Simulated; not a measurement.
# Yb4Mg2S8, r2SCAN: a self-consistent calculation at fixed positions

Program: an electronic-structure code (development build), plane waves with its own PAW datasets. The cell is strained, with displaced atoms. It was generated, and needn't be a real material.

## Input

Lengths are in Å, energies in eV and positions fractional. Keys for the starting density, mixing and convergence are left out.

```yaml
crystal:
  lattice:
    - [-0.012237, 5.392152, 5.415963]
    - [5.434608, -0.002185, 5.405911]
    - [5.44114, 5.388633, -0.008717]
  atoms:
    - { symbol: Yb, position: [0.656607, 0.616513, 0.638885] }
    - { symbol: Yb, position: [0.126287, 0.608069, 0.637175] }
    - { symbol: Yb, position: [0.638471, 0.620679, 0.14268] }
    - { symbol: Yb, position: [0.604255, 0.143566, 0.635043] }
    - { symbol: Mg, position: [0.980767, 0.005522, 0.019492] }
    - { symbol: Mg, position: [0.234405, 0.287244, 0.253815] }
    - { symbol: S, position: [0.372416, 0.37568, 0.39239] }
    - { symbol: S, position: [0.357715, 0.873058, 0.897185] }
    - { symbol: S, position: [0.389507, 0.380628, 0.845069] }
    - { symbol: S, position: [0.871818, 0.387141, 0.878451] }
    - { symbol: S, position: [0.88245, 0.384534, 0.365466] }
    - { symbol: S, position: [0.864176, 0.886566, 0.907811] }
    - { symbol: S, position: [0.37669, 0.867914, 0.367687] }
    - { symbol: S, position: [0.855818, 0.891632, 0.362836] }
kpoints:
  mp_grid: { grid: [3, 3, 3], shift: [0.5, 0.5, 0.5] }
magnetization:
  spin_polarized: false
scf:
  occupations: { method: fermi_dirac }
  lower_state_search: standard
hamiltonian:
  pseudopotentials: { kind: paw }
  xc: r2scan
basis:
  ecutwfc: 500
```

## Result

- Free energy: -66346.3813 eV per cell, -4739.0272 eV per atom (its zero depends on the PAW datasets)
- Energy extrapolated to zero smearing: -66346.0252 eV per cell
- Valence electrons: 164
- k-points at the start of the run: 14
- Spin: not polarised

Electrons near each atom are the smooth valence density's integral over a sphere (radii in Å: Yb 1.40, Mg 1.40, S 1.32). The spheres may overlap, only waves up to 11 Å⁻¹ are summed, and the values aren't ionic charges.

| Atom | Electrons |
|---|---|
| Yb 1 | 22.07 |
| Yb 2 | 22.05 |
| Yb 3 | 22.08 |
| Yb 4 | 22.07 |
| Mg 5 | 9.61 |
| Mg 6 | 9.19 |
| S 7 | 5.53 |
| S 8 | 5.36 |
| S 9 | 5.53 |
| S 10 | 5.57 |
| S 11 | 5.53 |
| S 12 | 5.43 |
| S 13 | 5.34 |
| S 14 | 5.48 |

Long-wave Fourier components of the smooth valence density, as its integral over the cell times exp(-iG·r), in electrons:

| h k l | d, Å | Re | Im |
|---|---|---|---|
| 1 0 0 | 6.265 | -18.4 | 24.7 |
| 0 0 1 | 6.259 | -19.1 | 21.0 |
| 0 1 0 | 6.249 | -28.2 | 17.0 |
| 1 1 1 | 6.246 | -19.5 | -22.6 |
| 0 1 1 | 5.444 | 8.69 | 0.32 |
| 1 1 0 | 5.415 | -5.99 | 2.08 |
| 1 0 1 | 5.391 | 3.69 | -0.19 |
| 1 0 -1 | 3.846 | 14.8 | 4.43 |
| 1 -1 0 | 3.833 | 14.9 | -4.72 |
| 1 2 1 | 3.833 | 15.3 | 3.85 |
| 1 1 2 | 3.829 | 17.1 | 5.50 |
| 2 1 1 | 3.821 | 16.4 | 6.17 |
| 0 1 -1 | 3.820 | 15.0 | 6.27 |
| 1 -1 -1 | 3.283 | 21.5 | 36.6 |

This state isn't known to be the ground state.
